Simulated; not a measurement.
# Na4O8Ga4, PBE: a self-consistent calculation at fixed positions

Program: an electronic-structure code (development build), plane waves with its own PAW datasets. The cell is disordered. It was generated, and needn't be a real material.

## Input

Lengths are in Å, energies in eV and positions fractional. Keys for the starting density, mixing and convergence are left out.

```yaml
crystal:
  lattice:
    - [5.620261, -0.03745, -0.460898]
    - [1.814009, 5.7369, -0.445934]
    - [0.686626, -0.880489, 6.487997]
  atoms:
    - { symbol: Na, position: [0.528202, 0.949581, 0.107454] }
    - { symbol: Na, position: [0.466625, 0.569865, 0.765157] }
    - { symbol: Na, position: [0.884995, 0.706171, 0.394592] }
    - { symbol: Na, position: [0.978132, 0.544192, 0.916101] }
    - { symbol: O, position: [0.36075, 0.326724, 0.332158] }
    - { symbol: O, position: [0.294353, 0.525044, 0.157556] }
    - { symbol: O, position: [0.165485, 0.820471, 0.130041] }
    - { symbol: O, position: [0.228223, 0.010062, 0.499059] }
    - { symbol: O, position: [0.517968, 0.058614, 0.473639] }
    - { symbol: O, position: [0.690062, 0.837128, 0.741913] }
    - { symbol: O, position: [0.207254, 0.314297, 0.597879] }
    - { symbol: O, position: [0.321557, 0.625621, 0.43424] }
    - { symbol: Ga, position: [0.098702, 0.055636, 0.917506] }
    - { symbol: Ga, position: [0.67336, 0.335806, 0.078325] }
    - { symbol: Ga, position: [0.784101, 0.124378, 0.672904] }
    - { symbol: Ga, position: [0.935924, 0.234143, 0.364269] }
kpoints:
  mp_grid: { grid: [4, 3, 3], shift: [0.5, 0.0, 0.5] }
magnetization:
  spin_polarized: false
scf:
  occupations: { method: fermi_dirac }
  lower_state_search: "off"
hamiltonian:
  pseudopotentials: { kind: paw }
  xc: pbe
basis:
  ecutwfc: 420
```

## Result

- Free energy: -25595.5308 eV per cell, -1599.7207 eV per atom (its zero depends on the PAW datasets)
- Energy extrapolated to zero smearing: -25595.4110 eV per cell
- Valence electrons: 136
- k-points at the start of the run: 18
- Spin: not polarised

Electrons near each atom are the smooth valence density's integral over a sphere (radii in Å: Na 1.40, O 0.95, Ga 1.40). The spheres may overlap, only waves up to 11 Å⁻¹ are summed, and the values aren't ionic charges.

| Atom | Electrons |
|---|---|
| Na 1 | 8.44 |
| Na 2 | 8.41 |
| Na 3 | 8.38 |
| Na 4 | 8.45 |
| O 5 | 5.39 |
| O 6 | 5.46 |
| O 7 | 5.49 |
| O 8 | 5.37 |
| O 9 | 5.44 |
| O 10 | 5.51 |
| O 11 | 5.41 |
| O 12 | 5.36 |
| Ga 13 | 11.96 |
| Ga 14 | 12.13 |
| Ga 15 | 12.21 |
| Ga 16 | 11.98 |

Long-wave Fourier components of the smooth valence density, as the integral over the cell of the density times exp(-iG·r), in electrons:

| h k l | d, Å | Re | Im |
|---|---|---|---|
| 0 0 1 | 6.468 | -1.92 | -3.90 |
| 0 1 0 | 5.658 | 6.53 | -15.0 |
| 1 0 0 | 5.364 | 5.17 | 1.13 |
| 0 1 -1 | 4.711 | -2.59 | -0.99 |
| 1 1 0 | 4.678 | 12.8 | -0.17 |
| 1 0 1 | 4.300 | -8.97 | 3.48 |
| 1 0 -1 | 3.976 | 7.49 | 0.38 |
| 1 1 -1 | 3.950 | 6.94 | -7.32 |
| 0 1 1 | 3.916 | -7.38 | 11.6 |
| 1 1 1 | 3.649 | 12.5 | -5.77 |
| 1 -1 0 | 3.404 | -4.18 | 10.3 |
| 1 -1 1 | 3.235 | -17.3 | -1.33 |
| 0 0 2 | 3.234 | 7.62 | 4.24 |
| 0 1 -2 | 3.062 | 11.1 | 2.76 |

This state isn't known to be the ground state.
